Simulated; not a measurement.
# AsY, PBE: a self-consistent calculation at fixed positions

Program: an electronic-structure code (development build), plane waves with its own PAW datasets. The cell is a known structure type with other elements put in, then strained and with its atoms displaced. It was generated, and needn't be a real material.

## Input

Lengths are in Å, energies in eV and positions fractional. Keys for the starting density, mixing and convergence are left out.

```yaml
crystal:
  lattice:
    - [0.023455, 2.687561, 2.713965]
    - [2.786858, -0.02683, 2.76425]
    - [2.798313, 2.749301, -0.038285]
  atoms:
    - { symbol: As, position: [0.054843, 0.006731, 0.031863] }
    - { symbol: "Y", position: [0.496425, 0.477631, 0.521433] }
kpoints:
  mp_grid: { grid: [6, 6, 6], shift: [0.0, 0.0, 0.0] }
magnetization:
  spin_polarized: false
scf:
  occupations: { method: fermi_dirac }
  lower_state_search: "off"
hamiltonian:
  pseudopotentials: { kind: paw }
  xc: pbe
basis:
  ecutwfc: 420
```

## Result

- Free energy: -8707.1355 eV per cell, -4353.5677 eV per atom (its zero depends on the PAW datasets)
- Energy extrapolated to zero smearing: -8707.1339 eV per cell
- Valence electrons: 26
- k-points at the start of the run: 112
- Spin: not polarised

Electrons near each atom are the smooth valence density's integral over a sphere (radii in Å: As 1.40, Y 1.40). The spheres may overlap, only waves up to 11 Å⁻¹ are summed, and the values aren't ionic charges.

| Atom | Electrons |
|---|---|
| As 1 | 14.50 |
| Y 2 | 9.15 |

Long-wave Fourier components of the smooth valence density, as its integral over the cell times exp(-iG·r), in electrons:

| h k l | d, Å | Re | Im |
|---|---|---|---|
| 0 0 1 | 3.226 | 4.76 | -1.35 |
| 0 1 0 | 3.208 | 4.97 | -1.25 |
| 1 1 1 | 3.166 | 3.14 | -6.02 |
| 1 0 0 | 3.131 | 4.28 | -3.67 |
| 0 1 1 | 2.781 | 14.2 | -2.30 |
| 1 1 0 | 2.757 | 13.5 | -2.87 |
| 1 0 1 | 2.731 | 12.7 | -5.47 |
| 0 1 -1 | 1.972 | 9.53 | 1.84 |
| 1 2 1 | 1.962 | 8.33 | -3.66 |
| 1 1 2 | 1.961 | 7.63 | -5.24 |
| 1 0 -1 | 1.953 | 9.52 | -0.58 |
| 1 -1 0 | 1.936 | 9.18 | -2.36 |
| 2 1 1 | 1.910 | 6.61 | -5.32 |
| 0 1 2 | 1.682 | 3.40 | -2.25 |

This state isn't known to be the ground state.
